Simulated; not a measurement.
# VRh2Sn, PBE: a self-consistent calculation at fixed positions

Program: an electronic-structure code (development build), plane waves with its own PAW datasets. The cell is strained, with displaced atoms. It was generated, and needn't be a real material.

## Input

Lengths are in Å, energies in eV and positions fractional. Keys for the starting density, mixing and convergence are left out.

```yaml
crystal:
  lattice:
    - [-0.049549, 3.134021, 3.067601]
    - [3.086752, -0.01999, 3.038042]
    - [3.095297, 3.113007, -0.028535]
  atoms:
    - { symbol: V, position: [0.561021, 0.450969, 0.540181] }
    - { symbol: Rh, position: [0.211628, 0.272376, 0.284306] }
    - { symbol: Rh, position: [0.695733, 0.807524, 0.762496] }
    - { symbol: Sn, position: [0.036446, 0.025751, 0.957301] }
kpoints:
  mp_grid: { grid: [5, 5, 5], shift: [0.5, 0.0, 0.0] }
magnetization:
  spin_polarized: false
scf:
  occupations: { method: fermi_dirac }
  lower_state_search: "off"
hamiltonian:
  pseudopotentials: { kind: paw }
  xc: pbe
basis:
  ecutwfc: 420
```

## Result

- Free energy: -21742.4459 eV per cell, -5435.6115 eV per atom (its zero depends on the PAW datasets)
- Energy extrapolated to zero smearing: -21742.3673 eV per cell
- Valence electrons: 61
- k-points at the start of the run: 63
- Spin: not polarised

Electrons near each atom are the smooth valence density's integral over a sphere (radii in Å: V 1.40, Rh 1.40, Sn 1.40). The spheres may overlap, only waves up to 11 Å⁻¹ are summed, and the values aren't ionic charges.

| Atom | Electrons |
|---|---|
| V 1 | 12.50 |
| Rh 2 | 16.58 |
| Rh 3 | 16.62 |
| Sn 4 | 12.77 |

Long-wave Fourier components of the smooth valence density, as its integral over the cell times exp(-iG·r), in electrons:

| h k l | d, Å | Re | Im |
|---|---|---|---|
| 1 0 0 | 3.624 | -0.73 | 1.04 |
| 0 0 1 | 3.592 | -1.70 | 5.08 |
| 0 1 0 | 3.578 | 2.96 | -5.03 |
| 1 1 1 | 3.548 | 0.62 | 1.85 |
| 1 0 1 | 3.133 | -6.55 | -8.03 |
| 0 1 1 | 3.115 | -3.47 | 10.0 |
| 1 1 0 | 3.067 | -5.72 | -4.73 |
| 1 -1 0 | 2.224 | 23.9 | 3.46 |
| 1 0 -1 | 2.206 | 25.4 | 2.91 |
| 1 1 2 | 2.195 | 25.7 | -6.41 |
| 2 1 1 | 2.192 | 25.2 | -3.31 |
| 0 1 -1 | 2.192 | 25.5 | -0.66 |
| 1 2 1 | 2.165 | 25.7 | -6.98 |
| 2 0 1 | 1.895 | 3.85 | 4.55 |

This state isn't known to be the ground state.
